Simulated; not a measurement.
# GeCu2S4Cd, r2SCAN +U: a self-consistent calculation at fixed positions

Program: an electronic-structure code (development build), plane waves with its own PAW datasets. The cell is a known structure type with other elements put in, then strained and with its atoms displaced. It was generated, and needn't be a real material.

## Input

Lengths are in Å, energies in eV and positions fractional. Keys for the starting density, mixing and convergence are left out.

```yaml
crystal:
  lattice:
    - [-0.038947, 5.561701, -0.070247]
    - [5.470039, -0.038947, 0.069483]
    - [2.648741, 2.828917, -5.12004]
  atoms:
    - { symbol: Ge, position: [0.506681, 0.495249, 0.998556] }
    - { symbol: Cu, position: [0.231525, 0.738468, 0.497021] }
    - { symbol: Cu, position: [0.738894, 0.216392, 0.492085] }
    - { symbol: S, position: [0.383156, 0.371435, 0.760748] }
    - { symbol: S, position: [0.598916, 0.14924, 0.265524] }
    - { symbol: S, position: [0.892776, 0.905721, 0.710812] }
    - { symbol: S, position: [0.117313, 0.597994, 0.277069] }
    - { symbol: Cd, position: [0.996208, 0.991329, 0.011313] }
kpoints:
  mp_grid: { grid: [4, 4, 4], shift: [0.5, 0.0, 0.5] }
magnetization:
  spin_polarized: false
scf:
  occupations: { method: fermi_dirac }
  lower_state_search: "off"
hamiltonian:
  pseudopotentials: { kind: paw }
  xc: r2scan
  hubbard:
    projectors: all-electron-ortho-atomic
    sites: [{ species: Cu, l: d, u: 5.55, j: 0.55 }]
basis:
  ecutwfc: 500
```

## Result

- Free energy: -29459.2975 eV per cell, -3682.4122 eV per atom (its zero depends on the PAW datasets)
- Energy extrapolated to zero smearing: -29459.2973 eV per cell
- Valence electrons: 96
- k-points at the start of the run: 32
- Spin: not polarised

Electrons near each atom are the smooth valence density's integral over a sphere (radii in Å: Ge 1.40, Cu 1.40, S 1.32, Cd 1.40). The spheres may overlap, only waves up to 11 Å⁻¹ are summed, and the values aren't ionic charges.

| Atom | Electrons |
|---|---|
| Ge 1 | 13.07 |
| Cu 2 | 18.82 |
| Cu 3 | 19.04 |
| S 4 | 5.49 |
| S 5 | 5.62 |
| S 6 | 5.48 |
| S 7 | 5.49 |
| Cd 8 | 18.90 |

Eigenvalues of the Hubbard occupation matrices (for one spin):

- Cu 2 3d: 0.98 0.98 0.99 0.99 0.99
- Cu 3 3d: 0.97 0.98 0.99 0.99 0.99

Long-wave Fourier components of the smooth valence density, as the integral over the cell of the density times exp(-iG·r), in electrons:

| h k l | d, Å | Re | Im |
|---|---|---|---|
| 0 0 1 | 5.117 | -7.37 | -2.35 |
| 1 0 1 | 4.939 | 3.50 | -0.65 |
| 0 1 0 | 4.875 | 7.05 | -0.83 |
| 1 0 0 | 4.834 | 5.76 | 0.34 |
| 0 1 1 | 4.773 | 1.31 | -0.69 |
| 1 -1 0 | 3.925 | -5.66 | -0.36 |
| 1 1 1 | 3.872 | -4.79 | -8.03 |
| 1 -1 1 | 3.171 | 53.2 | 8.72 |
| 1 1 0 | 3.088 | 52.4 | 18.7 |
| 1 1 2 | 3.087 | 50.7 | -2.86 |
| 1 -1 -1 | 3.061 | 53.2 | -13.3 |
| 1 0 2 | 2.941 | 5.22 | -1.91 |
| 0 1 -1 | 2.928 | 1.97 | -0.08 |
| 1 0 -1 | 2.875 | 2.02 | 1.07 |

This state isn't known to be the ground state.
